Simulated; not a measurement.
# Zn4P4Ca2, PBE: a self-consistent calculation at fixed positions

Program: an electronic-structure code (development build), plane waves with its own PAW datasets. The cell is strained, with displaced atoms. It was generated, and needn't be a real material.

## Input

Lengths are in Å, energies in eV and positions fractional. Keys for the starting density, mixing and convergence are left out.

```yaml
crystal:
  lattice:
    - [6.259634, 3.499169, 0.170315]
    - [-2.039285, 3.417314, 0.168969]
    - [0.001139, 0.33096, 7.034943]
  atoms:
    - { symbol: Zn, position: [0.154249, 0.535351, 0.625886] }
    - { symbol: Zn, position: [0.689775, 0.979901, 0.62423] }
    - { symbol: Zn, position: [0.304342, 0.909619, 0.401517] }
    - { symbol: Zn, position: [0.81042, 0.45378, 0.391641] }
    - { symbol: P, position: [0.182796, 0.480921, 0.261223] }
    - { symbol: P, position: [0.63671, 0.017203, 0.302193] }
    - { symbol: P, position: [0.312692, 0.997471, 0.739431] }
    - { symbol: P, position: [0.799358, 0.495311, 0.746815] }
    - { symbol: Ca, position: [0.994748, 0.927134, 0.001799] }
    - { symbol: Ca, position: [0.50505, 0.507621, 0.036218] }
kpoints:
  mp_grid: { grid: [3, 5, 3], shift: [0.5, 0.5, 0.0] }
magnetization:
  spin_polarized: false
scf:
  occupations: { method: methfessel_paxton, width: 0.0374 }
  lower_state_search: "off"
hamiltonian:
  pseudopotentials: { kind: paw }
  xc: pbe
basis:
  ecutwfc: 420
```

## Result

- Free energy: -19937.8257 eV per cell, -1993.7826 eV per atom (its zero depends on the PAW datasets)
- Energy extrapolated to zero smearing: -19937.8257 eV per cell
- Valence electrons: 88
- k-points at the start of the run: 23
- Spin: not polarised

Electrons near each atom are the smooth valence density's integral over a sphere (radii in Å: Zn 1.40, P 1.39, Ca 1.40). The spheres may overlap, only waves up to 11 Å⁻¹ are summed, and the values aren't ionic charges.

| Atom | Electrons |
|---|---|
| Zn 1 | 11.41 |
| Zn 2 | 11.59 |
| Zn 3 | 11.60 |
| Zn 4 | 11.36 |
| P 5 | 4.63 |
| P 6 | 4.72 |
| P 7 | 4.56 |
| P 8 | 4.70 |
| Ca 9 | 8.43 |
| Ca 10 | 8.47 |

Long-wave Fourier components of the smooth valence density, as its integral over the cell times exp(-iG·r), in electrons:

| h k l | d, Å | Re | Im |
|---|---|---|---|
| 1 0 0 | 7.162 | 1.19 | 0.96 |
| 0 0 1 | 7.010 | -18.2 | 0.47 |
| 1 0 1 | 5.138 | -1.64 | 2.86 |
| 1 0 -1 | 4.891 | 0.38 | -3.51 |
| 0 1 0 | 3.968 | -1.68 | 8.42 |
| 0 1 1 | 3.584 | -2.41 | 1.65 |
| 2 0 0 | 3.581 | -17.0 | -3.95 |
| 1 -1 0 | 3.518 | -14.1 | -0.83 |
| 0 0 2 | 3.505 | 7.41 | -2.21 |
| 1 1 0 | 3.425 | 1.26 | 0.50 |
| 0 1 -1 | 3.335 | 0.59 | -3.46 |
| 2 0 1 | 3.255 | 39.9 | -0.21 |
| 1 0 2 | 3.211 | 0.57 | 0.62 |
| 1 -1 -1 | 3.209 | 37.8 | -3.79 |

This state isn't known to be the ground state.
